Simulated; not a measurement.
# GeCl2Br, B3LYP5: a self-consistent calculation at fixed positions

Program: an electronic-structure code (development build), plane waves with its own PAW datasets. The system is an isolated atom, molecule or cluster in a periodic box.

## Input

Lengths are in Å, energies in eV and positions fractional. Keys for the starting density, mixing and convergence are left out.

```yaml
crystal:
  lattice:
    - [14.340116, 0.0, 0.0]
    - [0.0, 14.340116, 0.0]
    - [0.0, 0.0, 14.340116]
  atoms:
    - { symbol: Ge, position: [0.5, 0.5, 0.5] }
    - { symbol: Cl, position: [0.632991752, 0.5, 0.554635248] }
    - { symbol: Cl, position: [0.433504124, 0.615174236, 0.554635248] }
    - { symbol: Br, position: [0.421168368, 0.363459609, 0.564770719] }
kpoints:
  mp_grid: { grid: [1, 1, 1], shift: [0, 0, 0] }
magnetization:
  spin_polarized: true
scf:
  occupations: { method: gaussian, width: 0.0347 }
hamiltonian:
  pseudopotentials: { kind: paw }
  xc: b3lyp5
basis:
  ecutwfc: 420
```

## Result

- Free energy: -9259.2411 eV per cell, -2314.8103 eV per atom (its zero depends on the PAW datasets)
- Valence electrons: 35
- k-points at the start of the run: 1
- Spin: collinear
- Total spin moment of the cell: about -1.0 μB

Electrons near each atom are the smooth valence density's integral over a sphere (radii in Å: Ge 1.40, Cl 1.28, Br 1.40). The spheres may overlap, only waves up to 11 Å⁻¹ are summed, and the values aren't ionic charges. The spin moments are the program's own, from other spheres that don't overlap.

| Atom | Electrons | Spin moment, μB |
|---|---|---|
| Ge 1 | 13.25 | -0.15 |
| Cl 2 | 6.29 | -0.09 |
| Cl 3 | 6.29 | -0.09 |
| Br 4 | 6.00 | -0.15 |

Long-wave Fourier components of the smooth valence density, as its integral over the cell times exp(-iG·r), in electrons:

| h k l | d, Å | Re | Im |
|---|---|---|---|
| 0 0 1 | 14.340 | -32.6 | 7.32 |
| 0 1 0 | 14.340 | -29.9 | -0.65 |
| 1 0 0 | 14.340 | -30.3 | -0.95 |
| 0 1 1 | 10.140 | 28.5 | -5.19 |
| 0 1 -1 | 10.140 | 27.6 | 6.07 |
| 1 0 1 | 10.140 | 28.8 | -5.07 |
| 1 0 -1 | 10.140 | 27.9 | 6.61 |
| 1 1 0 | 10.140 | 25.3 | -0.47 |
| 1 -1 0 | 10.140 | 26.5 | -1.21 |
| 1 1 1 | 8.279 | -24.2 | 4.72 |
| 1 1 -1 | 8.279 | -23.8 | -3.46 |
| 1 -1 1 | 8.279 | -24.4 | 5.73 |
| 1 -1 -1 | 8.279 | -25.4 | -3.67 |
| 0 0 2 | 7.170 | 26.5 | -12.3 |

This state isn't known to be the ground state.
